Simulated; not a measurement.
# O6Sr2MoCo, HSE06: a self-consistent calculation at fixed positions

Program: an electronic-structure code (development build), plane waves with its own PAW datasets. The cell is a known structure type with other elements put in, at an estimated volume. It was generated, and needn't be a real material.

## Input

Lengths are in Å, energies in eV and positions fractional. Keys for the starting density, mixing and convergence are left out.

```yaml
crystal:
  lattice:
    - [0.0, 3.944047, 3.944047]
    - [3.944047, 0.0, 3.944047]
    - [3.944047, 3.944047, 0.0]
  atoms:
    - { symbol: O, position: [0.7386, 0.2614, 0.2614] }
    - { symbol: O, position: [0.2614, 0.7386, 0.2614] }
    - { symbol: O, position: [0.2614, 0.7386, 0.7386] }
    - { symbol: O, position: [0.7386, 0.2614, 0.7386] }
    - { symbol: O, position: [0.2614, 0.2614, 0.7386] }
    - { symbol: O, position: [0.7386, 0.7386, 0.2614] }
    - { symbol: Sr, position: [0.25, 0.25, 0.25] }
    - { symbol: Sr, position: [0.75, 0.75, 0.75] }
    - { symbol: Mo, position: [0.5, 0.5, 0.5] }
    - { symbol: Co, position: [0.0, 0.0, 0.0] }
kpoints:
  mp_grid: { grid: [2, 2, 2], shift: [0, 0, 0] }
magnetization:
  spin_polarized: false
scf:
  occupations: { method: fermi_dirac }
hamiltonian:
  pseudopotentials: { kind: paw }
  xc: hse06
basis:
  ecutwfc: 420
```

## Result

The hybrid ran on the mesh above. Its free energy and density were then corrected to a 4×4×4 mesh, by adding the change that a PBE run showed between the two meshes.

- Free energy: -20585.2304 eV per cell, -2058.5230 eV per atom (its zero depends on the PAW datasets)
- Valence electrons: 87
- k-points at the start of the run: 3
- Spin: not polarised

Electrons near each atom are the smooth valence density's integral over a sphere (radii in Å: O 0.95, Sr 1.40, Mo 1.40, Co 1.39). The spheres may overlap, only waves up to 11 Å⁻¹ are summed, and the values aren't ionic charges.

| Atom | Electrons |
|---|---|
| O 1 | 5.78 |
| O 2 | 5.78 |
| O 3 | 5.78 |
| O 4 | 5.78 |
| O 5 | 5.78 |
| O 6 | 5.78 |
| Sr 7 | 7.99 |
| Sr 8 | 7.99 |
| Mo 9 | 14.11 |
| Co 10 | 16.74 |

Long-wave Fourier components of the smooth valence density, as its integral over the cell times exp(-iG·r), in electrons:

| h k l | d, Å | Re | Im |
|---|---|---|---|
| 0 0 1 | 4.554 | 2.06 | 0.00 |
| 0 1 0 | 4.554 | 2.06 | 0.00 |
| 1 0 0 | 4.554 | 2.06 | 0.00 |
| 1 1 1 | 4.554 | 2.06 | 0.00 |
| 0 1 1 | 3.944 | 21.6 | 0.00 |
| 1 0 1 | 3.944 | 21.6 | 0.00 |
| 1 1 0 | 3.944 | 21.6 | 0.00 |
| 0 1 -1 | 2.789 | 18.9 | 0.00 |
| 1 0 -1 | 2.789 | 18.9 | 0.00 |
| 1 1 2 | 2.789 | 18.9 | 0.00 |
| 1 -1 0 | 2.789 | 18.9 | 0.00 |
| 1 2 1 | 2.789 | 18.9 | 0.00 |
| 2 1 1 | 2.789 | 18.9 | 0.00 |
| 0 1 2 | 2.378 | 5.87 | 0.00 |

This state isn't known to be the ground state.
